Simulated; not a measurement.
# O2SeSm2, PBE0: a self-consistent calculation at fixed positions

Program: an electronic-structure code (development build), plane waves with its own PAW datasets. The cell matches entry 2310834 of the Crystallography Open Database, at 1.038 times its volume per atom.

## Input

Lengths are in Å, energies in eV and positions fractional. Keys for the starting density, mixing and convergence are left out.

```yaml
crystal:
  lattice:
    - [3.965242, 0.0, 0.0]
    - [-1.982621, 3.434005, 0.0]
    - [0.0, 0.0, 6.998915]
  atoms:
    - { symbol: O, position: [0.3333, 0.6667, 0.62] }
    - { symbol: O, position: [0.6667, 0.3333, 0.38] }
    - { symbol: Se, position: [0.0, 0.0, 0.0] }
    - { symbol: Sm, position: [0.3333, 0.6667, 0.29], spin: 5.0 }
    - { symbol: Sm, position: [0.6667, 0.3333, 0.71], spin: -5.0 }
kpoints:
  mp_grid: { grid: [5, 5, 3], shift: [0, 0, 0] }
magnetization:
  spin_polarized: true
scf:
  occupations: { method: fermi_dirac }
hamiltonian:
  pseudopotentials: { kind: paw }
  xc: pbe0
basis:
  ecutwfc: 420
```

## Result

- Free energy: -23105.1471 eV per cell, -4621.0294 eV per atom (its zero depends on the PAW datasets)
- Energy extrapolated to zero smearing: -23105.1471 eV per cell
- Valence electrons: 60
- k-points at the start of the run: 24
- Spin: collinear
- Total spin moment of the cell: about 0.0 μB

Electrons near each atom are the smooth valence density's integral over a sphere (radii in Å: O 0.95, Se 1.40, Sm 1.40). The spheres may overlap, only waves up to 11 Å⁻¹ are summed, and the values aren't ionic charges. The spin moments are the program's own, from other spheres that don't overlap.

| Atom | Electrons | Spin moment, μB |
|---|---|---|
| O 1 | 5.73 | 0.01 |
| O 2 | 5.73 | -0.01 |
| Se 3 | 15.17 | 0.00 |
| Sm 4 | 13.59 | 4.90 |
| Sm 5 | 13.59 | -4.90 |

Long-wave Fourier components of the smooth valence density, as its integral over the cell times exp(-iG·r), in electrons:

| h k l | d, Å | Re | Im |
|---|---|---|---|
| 0 0 1 | 6.999 | -0.39 | 0.00 |
| 0 0 2 | 3.499 | -4.47 | 0.00 |
| 1 0 0 | 3.434 | -2.82 | 0.00 |
| 0 1 0 | 3.434 | -2.82 | 0.00 |
| 1 -1 0 | 3.434 | -2.84 | 0.00 |
| 0 1 1 | 3.083 | 26.0 | 0.00 |
| 0 1 -1 | 3.083 | 7.60 | 0.00 |
| 1 0 1 | 3.083 | 7.60 | 0.00 |
| 1 0 -1 | 3.083 | 26.0 | 0.00 |
| 1 -1 1 | 3.083 | 26.0 | 0.00 |
| 1 -1 -1 | 3.083 | 7.61 | 0.00 |
| 0 1 2 | 2.451 | 16.1 | 0.00 |
| 0 1 -2 | 2.451 | 14.2 | 0.00 |
| 1 0 2 | 2.451 | 14.2 | 0.00 |

This state isn't known to be the ground state. A hybrid can settle in a wrong state on a partly filled d or f shell, so these values are doubtful.
